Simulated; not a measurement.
# F3LaH, a composed functional: a self-consistent calculation at fixed positions

Program: an electronic-structure code (development build), plane waves with its own PAW datasets. The cell is a crystal's, with a point defect. It was generated, and needn't be a real material.

## Input

Lengths are in Å, energies in eV and positions fractional. Keys for the starting density, mixing and convergence are left out.

```yaml
crystal:
  lattice:
    - [0.032405, 3.956962, 0.018741]
    - [3.895979, 0.032405, -0.040989]
    - [1.99995, 1.978334, -3.37533]
  atoms:
    - { symbol: F, position: [0.27005, 0.762451, 0.510142] }
    - { symbol: F, position: [0.737396, 0.242567, 0.493559] }
    - { symbol: La, position: [0.011183, 0.999195, 0.97186] }
    - { symbol: F, position: [0.512285, 0.508045, 0.027719] }
    - { symbol: H, position: [0.451296, 0.637143, 0.732258] }
kpoints:
  mp_grid: { grid: [5, 5, 5], shift: [0.0, 0.0, 0.0] }
magnetization:
  spin_polarized: false
scf:
  occupations: { method: fermi_dirac }
  lower_state_search: "off"
hamiltonian:
  pseudopotentials: { kind: paw }
  xc: { exchange: slater, correlation: lyp }
basis:
  ecutwfc: 420
```

## Result

- Free energy: -8381.6284 eV per cell, -1676.3257 eV per atom (its zero depends on the PAW datasets)
- Energy extrapolated to zero smearing: -8381.5725 eV per cell
- Valence electrons: 33
- k-points at the start of the run: 63
- Spin: not polarised

Electrons near each atom are the smooth valence density's integral over a sphere (radii in Å: F 0.96, La 1.40, H 0.66). The spheres may overlap, only waves up to 11 Å⁻¹ are summed, and the values aren't ionic charges.

| Atom | Electrons |
|---|---|
| F 1 | 6.71 |
| F 2 | 6.68 |
| La 3 | 8.25 |
| F 4 | 6.68 |
| H 5 | 0.63 |

Long-wave Fourier components of the smooth valence density, as the integral over the cell of the density times exp(-iG·r), in electrons:

| h k l | d, Å | Re | Im |
|---|---|---|---|
| 1 0 0 | 3.425 | -2.53 | -0.01 |
| 0 1 1 | 3.402 | -2.52 | 1.80 |
| 1 0 1 | 3.396 | 1.33 | 1.28 |
| 0 0 1 | 3.364 | -1.14 | 0.56 |
| 0 1 0 | 3.340 | -0.60 | 0.70 |
| 1 1 1 | 2.799 | -1.45 | -0.20 |
| 1 -1 0 | 2.753 | -1.50 | 0.11 |
| 1 1 2 | 2.160 | 13.5 | -1.85 |
| 1 -1 -1 | 2.154 | 14.9 | 0.05 |
| 1 1 0 | 2.143 | 14.7 | -1.14 |
| 1 -1 1 | 2.108 | 13.9 | -0.72 |
| 2 0 1 | 1.978 | 12.5 | -1.46 |
| 0 1 2 | 1.961 | -0.78 | 1.73 |
| 1 0 -1 | 1.959 | -2.18 | -0.45 |

This state isn't known to be the ground state.
